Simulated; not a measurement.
# Bi2Cd2Br2S4As2CaZn2, r2SCAN: a self-consistent calculation at fixed positions

Program: an electronic-structure code (development build), plane waves with its own PAW datasets. The cell is a stack of two films. It was generated, and needn't be a real material.

## Input

Lengths are in Å, energies in eV and positions fractional. Keys for the starting density, mixing and convergence are left out.

```yaml
crystal:
  lattice:
    - [8.377134, -0.095142, 0.045043]
    - [-0.046866, 4.218171, -0.055691]
    - [0.058977, -0.148032, 10.911144]
  atoms:
    - { symbol: Bi, position: [0.579603, 0.500866, 0.234767] }
    - { symbol: Bi, position: [0.971574, 0.989841, 0.144446] }
    - { symbol: Cd, position: [0.780372, 0.99511, 0.532279] }
    - { symbol: Cd, position: [0.281613, 0.997557, 0.532399] }
    - { symbol: Br, position: [0.345491, 0.997644, 0.038341] }
    - { symbol: Br, position: [0.204071, 0.496928, 0.338553] }
    - { symbol: S, position: [0.538913, 0.992632, 0.421377] }
    - { symbol: S, position: [0.027372, 0.995892, 0.638161] }
    - { symbol: S, position: [0.834378, 0.498148, 0.336579] }
    - { symbol: S, position: [0.720993, 0.993847, 0.044699] }
    - { symbol: As, position: [0.655117, 0.67466, 0.938402] }
    - { symbol: As, position: [0.140428, 0.179025, 0.843982] }
    - { symbol: Ca, position: [0.403263, 0.681399, 0.749277] }
    - { symbol: Zn, position: [0.031777, 0.678592, 0.936645] }
    - { symbol: Zn, position: [0.769293, 0.173443, 0.845071] }
kpoints:
  mp_grid: { grid: [2, 4, 2], shift: [0.0, 0.0, 0.0] }
magnetization:
  spin_polarized: false
scf:
  occupations: { method: methfessel_paxton, width: 0.0132 }
  lower_state_search: "off"
hamiltonian:
  pseudopotentials: { kind: paw }
  xc: r2scan
basis:
  ecutwfc: 500
```

## Result

- Free energy: -68769.1784 eV per cell, -4584.6119 eV per atom (its zero depends on the PAW datasets)
- Energy extrapolated to zero smearing: -68769.1785 eV per cell
- Valence electrons: 172
- k-points at the start of the run: 12
- Spin: not polarised

Electrons near each atom are the smooth valence density's integral over a sphere (radii in Å: Bi 1.40, Cd 1.40, Br 1.40, S 1.32, As 1.40, Ca 1.40, Zn 1.40). The spheres may overlap, only waves up to 11 Å⁻¹ are summed, and the values aren't ionic charges.

| Atom | Electrons |
|---|---|
| Bi 1 | 12.67 |
| Bi 2 | 12.83 |
| Cd 3 | 18.73 |
| Cd 4 | 18.77 |
| Br 5 | 6.09 |
| Br 6 | 6.07 |
| S 7 | 5.34 |
| S 8 | 5.35 |
| S 9 | 5.30 |
| S 10 | 6.17 |
| As 11 | 14.83 |
| As 12 | 14.00 |
| Ca 13 | 8.32 |
| Zn 14 | 11.27 |
| Zn 15 | 11.21 |

Long-wave Fourier components of the smooth valence density, as its integral over the cell times exp(-iG·r), in electrons:

| h k l | d, Å | Re | Im |
|---|---|---|---|
| 0 0 1 | 10.908 | 7.67 | 11.5 |
| 1 0 0 | 8.375 | 7.69 | 12.6 |
| 1 0 1 | 6.676 | 19.4 | 18.4 |
| 1 0 -1 | 6.610 | 0.55 | 3.45 |
| 0 0 2 | 5.454 | 23.3 | 14.3 |
| 1 0 2 | 4.592 | -0.35 | 4.58 |
| 1 0 -2 | 4.549 | 7.23 | 6.24 |
| 0 1 0 | 4.216 | 36.9 | 8.21 |
| 2 0 0 | 4.188 | -22.7 | -10.1 |
| 0 1 -1 | 3.968 | -25.4 | -9.05 |
| 2 0 1 | 3.923 | 25.5 | -41.1 |
| 0 1 1 | 3.898 | -20.0 | 22.4 |
| 2 0 -1 | 3.896 | 24.4 | -7.37 |
| 1 -1 0 | 3.800 | 20.3 | 6.21 |

This state isn't known to be the ground state.
